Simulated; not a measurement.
# La2O2I2, a composed functional: a self-consistent calculation at fixed positions

Program: an electronic-structure code (development build), plane waves with its own PAW datasets. The cell matches entry 9009171 of the Crystallography Open Database, at 1.015 times its volume per atom.

## Input

Lengths are in Å, energies in eV and positions fractional. Keys for the starting density, mixing and convergence are left out.

```yaml
crystal:
  lattice:
    - [4.16503, 0.0, 0.0]
    - [0.0, 4.16503, 0.0]
    - [0.0, 0.0, 9.172312]
  atoms:
    - { symbol: La, position: [0.0, 0.5, 0.135] }
    - { symbol: La, position: [0.5, 0.0, 0.865] }
    - { symbol: O, position: [0.0, 0.0, 0.0] }
    - { symbol: O, position: [0.5, 0.5, 0.0] }
    - { symbol: I, position: [0.0, 0.5, 0.66] }
    - { symbol: I, position: [0.5, 0.0, 0.34] }
kpoints:
  mp_grid: { grid: [3, 3, 1], shift: [0, 0, 0] }
magnetization:
  spin_polarized: false
scf:
  occupations: { method: fermi_dirac }
hamiltonian:
  pseudopotentials: { kind: paw }
  xc:
    exchange: pbe
    correlation: pbe
    exx: { coeff: 0.131, omega: 0.186 }
basis:
  ecutwfc: 420
```

## Result

The hybrid ran on the mesh above. Its free energy and density were then corrected to a 4×4×2 mesh, by adding the change that a PBE run showed between the two meshes.

- Free energy: -28682.2461 eV per cell, -4780.3744 eV per atom (its zero depends on the PAW datasets)
- Valence electrons: 68
- k-points at the start of the run: 3
- Spin: not polarised

Electrons near each atom are the smooth valence density's integral over a sphere (radii in Å: La 1.40, O 0.95, I 1.40). The spheres may overlap, only waves up to 11 Å⁻¹ are summed, and the values aren't ionic charges.

| Atom | Electrons |
|---|---|
| La 1 | 8.16 |
| La 2 | 8.16 |
| O 3 | 5.70 |
| O 4 | 5.70 |
| I 5 | 15.15 |
| I 6 | 15.15 |

Long-wave Fourier components of the smooth valence density, as its integral over the cell times exp(-iG·r), in electrons:

| h k l | d, Å | Re | Im |
|---|---|---|---|
| 0 0 1 | 9.172 | 7.36 | 0.00 |
| 0 0 2 | 4.586 | -2.06 | 0.00 |
| 0 1 1 | 3.792 | 0.00 | -12.2 |
| 0 1 -1 | 3.792 | 0.00 | 12.2 |
| 1 0 1 | 3.792 | 0.00 | 12.2 |
| 1 0 -1 | 3.792 | 0.00 | -12.2 |
| 0 1 2 | 3.083 | 0.00 | 27.1 |
| 0 1 -2 | 3.083 | 0.00 | -27.1 |
| 1 0 2 | 3.083 | 0.00 | -27.1 |
| 1 0 -2 | 3.083 | 0.00 | 27.1 |
| 0 0 3 | 3.057 | 22.8 | 0.00 |
| 1 1 0 | 2.945 | -18.6 | 0.00 |
| 1 -1 0 | 2.945 | -18.6 | 0.00 |
| 1 1 1 | 2.804 | 14.2 | 0.00 |

This state isn't known to be the ground state.
